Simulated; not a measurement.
# As, r2SCAN: a self-consistent calculation at fixed positions

Program: an electronic-structure code (development build), plane waves with its own PAW datasets. The system is an isolated atom, molecule or cluster in a periodic box.

## Input

Lengths are in Å, energies in eV and positions fractional. Keys for the starting density, mixing and convergence are left out.

```yaml
crystal:
  lattice:
    - [9.981669, 0.0, 0.0]
    - [0.0, 9.981669, 0.0]
    - [0.0, 0.0, 9.981669]
  atoms:
    - { symbol: As, position: [0.5, 0.5, 0.5], spin: 3.0 }
kpoints:
  mp_grid: { grid: [1, 1, 1], shift: [0.0, 0.0, 0.0] }
magnetization:
  spin_polarized: true
scf:
  occupations: { method: fermi_dirac }
hamiltonian:
  pseudopotentials: { kind: paw }
  xc: r2scan
basis:
  ecutwfc: 500
```

## Result

- Free energy: -4861.7100 eV per cell, -4861.7100 eV per atom (its zero depends on the PAW datasets)
- Energy extrapolated to zero smearing: -4861.7100 eV per cell
- Valence electrons: 15
- k-points at the start of the run: 1
- Spin: collinear
- Total spin moment of the cell: about 3.0 μB

Electrons near each atom are the smooth valence density's integral over a sphere (radii in Å: As 1.40). The spheres may overlap, only waves up to 11 Å⁻¹ are summed, and the values aren't ionic charges. The spin moments are the program's own, from other spheres that don't overlap.

| Atom | Electrons | Spin moment, μB |
|---|---|---|
| As 1 | 13.48 | 3.00 |

Long-wave Fourier components of the smooth valence density, as its integral over the cell times exp(-iG·r), in electrons:

| h k l | d, Å | Re | Im |
|---|---|---|---|
| 0 0 1 | 9.982 | -14.3 | 0.00 |
| 0 1 0 | 9.982 | -14.3 | 0.00 |
| 1 0 0 | 9.982 | -14.3 | 0.00 |
| 0 1 1 | 7.058 | 13.7 | 0.00 |
| 0 1 -1 | 7.058 | 13.7 | 0.00 |
| 1 0 1 | 7.058 | 13.7 | 0.00 |
| 1 0 -1 | 7.058 | 13.7 | 0.00 |
| 1 1 0 | 7.058 | 13.7 | 0.00 |
| 1 -1 0 | 7.058 | 13.7 | 0.00 |
| 1 1 1 | 5.763 | -13.2 | 0.00 |
| 1 1 -1 | 5.763 | -13.2 | 0.00 |
| 1 -1 1 | 5.763 | -13.2 | 0.00 |
| 1 -1 -1 | 5.763 | -13.2 | 0.00 |
| 0 0 2 | 4.991 | 12.6 | 0.00 |

This state isn't known to be the ground state.
